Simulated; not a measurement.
# S4K2Cr2, r2SCAN: a self-consistent calculation at fixed positions

Program: an electronic-structure code (development build), plane waves with its own PAW datasets. The cell is strained, with displaced atoms. It was generated, and needn't be a real material.

## Input

Lengths are in Å, energies in eV and positions fractional. Keys for the starting density, mixing and convergence are left out.

```yaml
crystal:
  lattice:
    - [5.570251, 3.192184, 0.042736]
    - [-1.81769, 3.124529, 0.01424]
    - [1.884527, 1.112156, 7.309681]
  atoms:
    - { symbol: S, position: [0.20553, 0.493574, 0.831493] }
    - { symbol: S, position: [0.68861, 0.964045, 0.834243] }
    - { symbol: S, position: [0.294639, 0.00616, 0.173037] }
    - { symbol: S, position: [0.738351, 0.499703, 0.173652] }
    - { symbol: K, position: [0.97802, 0.503736, 0.525547] }
    - { symbol: K, position: [0.507883, 0.044818, 0.505063] }
    - { symbol: Cr, position: [0.026336, 0.989328, 0.996233], spin: -4.71 }
    - { symbol: Cr, position: [0.503609, 0.459581, 0.985755], spin: -4.71 }
kpoints:
  mp_grid: { grid: [3, 5, 3], shift: [0.0, 0.0, 0.5] }
magnetization:
  spin_polarized: true
scf:
  occupations: { method: fermi_dirac }
  lower_state_search: "off"
hamiltonian:
  pseudopotentials: { kind: paw }
  xc: r2scan
basis:
  ecutwfc: 500
```

## Result

- Free energy: -13482.6309 eV per cell, -1685.3289 eV per atom (its zero depends on the PAW datasets)
- Valence electrons: 70
- Spin: collinear
- Total spin moment of the cell: about -6.0 μB

Electrons near each atom are the smooth valence density's integral over a sphere (radii in Å: S 1.32, K 1.40, Cr 1.40). The spheres may overlap, only waves up to 11 Å⁻¹ are summed, and the values aren't ionic charges. The spin moments are the program's own, from other spheres that don't overlap.

| Atom | Electrons | Spin moment, μB |
|---|---|---|
| S 1 | 5.52 | 0.05 |
| S 2 | 5.52 | 0.06 |
| S 3 | 5.42 | 0.07 |
| S 4 | 5.37 | 0.09 |
| K 5 | 7.86 | 0.00 |
| K 6 | 7.88 | 0.00 |
| Cr 7 | 13.15 | -2.82 |
| Cr 8 | 13.52 | -2.64 |

Long-wave Fourier components of the smooth valence density, as the integral over the cell of the density times exp(-iG·r), in electrons:

| h k l | d, Å | Re | Im |
|---|---|---|---|
| 0 0 1 | 7.295 | 20.3 | 2.72 |
| 1 0 0 | 6.138 | -2.53 | -0.31 |
| 1 0 1 | 5.569 | -0.81 | -1.81 |
| 1 0 -1 | 4.137 | -0.97 | -3.67 |
| 0 0 2 | 3.647 | 24.1 | 0.42 |
| 1 0 2 | 3.639 | 0.95 | -2.56 |
| 0 1 0 | 3.615 | -0.01 | -2.93 |
| 0 1 1 | 3.249 | 0.08 | -1.58 |
| 0 1 -1 | 3.229 | 0.82 | 1.16 |
| 2 0 1 | 3.182 | 7.65 | -2.89 |
| 1 -1 0 | 3.126 | 6.62 | -6.86 |
| 1 1 0 | 3.103 | 5.44 | 1.89 |
| 2 0 0 | 3.069 | 19.0 | -5.03 |
| 1 -1 1 | 3.034 | 18.3 | -3.08 |

This state isn't known to be the ground state.
